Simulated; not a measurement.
# Au4Hg2P4, a composed functional: a self-consistent calculation at fixed positions

Program: an electronic-structure code (development build), plane waves with its own PAW datasets. The cell is a known structure type with other elements put in, at an estimated volume. It was generated, and needn't be a real material.

## Input

Lengths are in Å, energies in eV and positions fractional. Keys for the starting density, mixing and convergence are left out.

```yaml
crystal:
  lattice:
    - [3.16607, 0.0, 0.0]
    - [1.583035, -5.562194, 0.0]
    - [0.0, 0.0, -10.974615]
  atoms:
    - { symbol: Au, position: [0.22403, 0.55194, 0.75] }
    - { symbol: Au, position: [0.77597, 0.44806, 0.25] }
    - { symbol: Au, position: [0.0, 0.0, 0.0] }
    - { symbol: Au, position: [0.0, 0.0, 0.5] }
    - { symbol: Hg, position: [0.47665, 0.0467, 0.75] }
    - { symbol: Hg, position: [0.52335, 0.9533, 0.25] }
    - { symbol: P, position: [0.20138, 0.59724, 0.95605] }
    - { symbol: P, position: [0.79862, 0.40276, 0.45605] }
    - { symbol: P, position: [0.79862, 0.40276, 0.04395] }
    - { symbol: P, position: [0.20138, 0.59724, 0.54395] }
kpoints:
  mp_grid: { grid: [4, 2, 1], shift: [0, 0, 0] }
magnetization:
  spin_polarized: false
scf:
  occupations: { method: fermi_dirac }
hamiltonian:
  pseudopotentials: { kind: paw }
  xc:
    exchange: pbe
    correlation: pbe
    exx: { coeff: 0.225, omega: 0.311 }
basis:
  ecutwfc: 420
```

## Result

The hybrid ran on the mesh above. Its free energy and density were then corrected to a 6×3×2 mesh, by adding the change that a PBE run showed between the two meshes.

- Free energy: -83266.0318 eV per cell, -8326.6032 eV per atom (its zero depends on the PAW datasets)
- Valence electrons: 136
- k-points at the start of the run: 6
- Spin: not polarised

Electrons near each atom are the smooth valence density's integral over a sphere (radii in Å: Au 1.40, Hg 1.40, P 1.39). The spheres may overlap, only waves up to 11 Å⁻¹ are summed, and the values aren't ionic charges.

| Atom | Electrons |
|---|---|
| Au 1 | 18.11 |
| Au 2 | 18.11 |
| Au 3 | 18.06 |
| Au 4 | 18.06 |
| Hg 5 | 18.55 |
| Hg 6 | 18.55 |
| P 7 | 5.29 |
| P 8 | 5.29 |
| P 9 | 5.29 |
| P 10 | 5.29 |

Long-wave Fourier components of the smooth valence density, as its integral over the cell times exp(-iG·r), in electrons:

| h k l | d, Å | Re | Im |
|---|---|---|---|
| 0 1 0 | 5.562 | 22.7 | 0.00 |
| 0 0 2 | 5.487 | -22.0 | 0.00 |
| 0 1 1 | 4.961 | -2.54 | 0.00 |
| 0 1 -1 | 4.961 | 2.54 | 0.00 |
| 0 1 2 | 3.906 | 18.9 | 0.00 |
| 0 1 -2 | 3.906 | 18.9 | 0.00 |
| 0 1 3 | 3.056 | -2.62 | 0.00 |
| 0 1 -3 | 3.056 | 2.62 | 0.00 |
| 1 0 0 | 3.045 | 4.73 | 0.00 |
| 1 1 0 | 3.045 | 4.71 | 0.00 |
| 1 0 1 | 2.934 | 28.0 | 0.00 |
| 1 0 -1 | 2.934 | -28.0 | 0.00 |
| 1 1 1 | 2.934 | -28.0 | 0.00 |
| 1 1 -1 | 2.934 | 28.0 | 0.00 |

This state isn't known to be the ground state.
